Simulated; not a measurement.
# Er4Si4, r2SCAN +U: a self-consistent calculation at fixed positions

Program: an electronic-structure code (development build), plane waves with its own PAW datasets. The cell matches entry 2310466 of the Crystallography Open Database, at 1.036 times its volume per atom.

## Input

Lengths are in Å, energies in eV and positions fractional. Keys for the starting density, mixing and convergence are left out.

```yaml
crystal:
  lattice:
    - [4.24028546, 0.0, 0.0]
    - [2.12014273, -5.23710675, -3.82536493]
    - [2.12014273, 5.23710675, -3.82536493]
  atoms:
    - { symbol: Er, position: [0.125, 0.7349, 0.0151], spin: 3.0 }
    - { symbol: Er, position: [0.625, 0.2349, 0.5151], spin: 3.0 }
    - { symbol: Er, position: [0.375, 0.7651, 0.4849], spin: 3.0 }
    - { symbol: Er, position: [0.875, 0.2651, 0.9849], spin: 3.0 }
    - { symbol: Si, position: [0.125, 0.4424, 0.3076] }
    - { symbol: Si, position: [0.625, 0.9424, 0.8076] }
    - { symbol: Si, position: [0.375, 0.0576, 0.1924] }
    - { symbol: Si, position: [0.875, 0.5576, 0.6924] }
kpoints:
  mp_grid: { grid: [5, 3, 3], shift: [0.5, 0.5, 0.5] }
magnetization:
  spin_polarized: true
scf:
  occupations: { method: fermi_dirac }
hamiltonian:
  pseudopotentials: { kind: paw }
  xc: r2scan
  hubbard:
    projectors: all-electron-ortho-atomic
    sites: [{ species: Er, l: f, u_eff: 6.4 }]
basis:
  ecutwfc: 500
```

## Result

- Free energy: -50960.9428 eV per cell, -6370.1178 eV per atom (its zero depends on the PAW datasets)
- Energy extrapolated to zero smearing: -50960.8727 eV per cell
- Valence electrons: 104
- k-points at the start of the run: 23 (the crystal's symmetry wasn't imposed)
- Spin: collinear
- Total spin moment of the cell: about 13.1 μB

Electrons near each atom are the smooth valence density's integral over a sphere (radii in Å: Er 1.40, Si 1.40). The spheres may overlap, only waves up to 11 Å⁻¹ are summed, and the values aren't ionic charges. The spin moments are the program's own, from other spheres that don't overlap.

| Atom | Electrons | Spin moment, μB |
|---|---|---|
| Er 1 | 19.84 | 3.12 |
| Er 2 | 19.84 | 3.12 |
| Er 3 | 19.84 | 3.12 |
| Er 4 | 19.84 | 3.12 |
| Si 5 | 3.57 | -0.02 |
| Si 6 | 3.57 | -0.02 |
| Si 7 | 3.57 | -0.02 |
| Si 8 | 3.57 | -0.02 |

Long-wave Fourier components of the smooth valence density, as its integral over the cell times exp(-iG·r), in electrons:

| h k l | d, Å | Re | Im |
|---|---|---|---|
| 0 1 -1 | 5.237 | -6.95 | 0.00 |
| 1 0 1 | 3.930 | 35.5 | 0.00 |
| 1 1 0 | 3.930 | 35.5 | 0.00 |
| 0 0 2 | 3.089 | 53.6 | 0.00 |
| 0 2 0 | 3.089 | -53.6 | 0.00 |
| 1 1 2 | 2.741 | 42.7 | 0.00 |
| 1 0 -1 | 2.741 | 42.7 | 0.00 |
| 1 2 1 | 2.741 | -42.7 | 0.00 |
| 1 -1 0 | 2.741 | -42.7 | 0.00 |
| 1 2 -1 | 2.695 | -47.3 | 0.00 |
| 1 -1 2 | 2.695 | -47.3 | 0.00 |
| 0 2 -2 | 2.619 | -48.8 | 0.00 |
| 1 0 3 | 2.203 | 22.1 | 0.00 |
| 1 1 -2 | 2.203 | 22.1 | 0.00 |

This state isn't known to be the ground state. An open f shell has many self-consistent states, and a run often ends in a higher one.
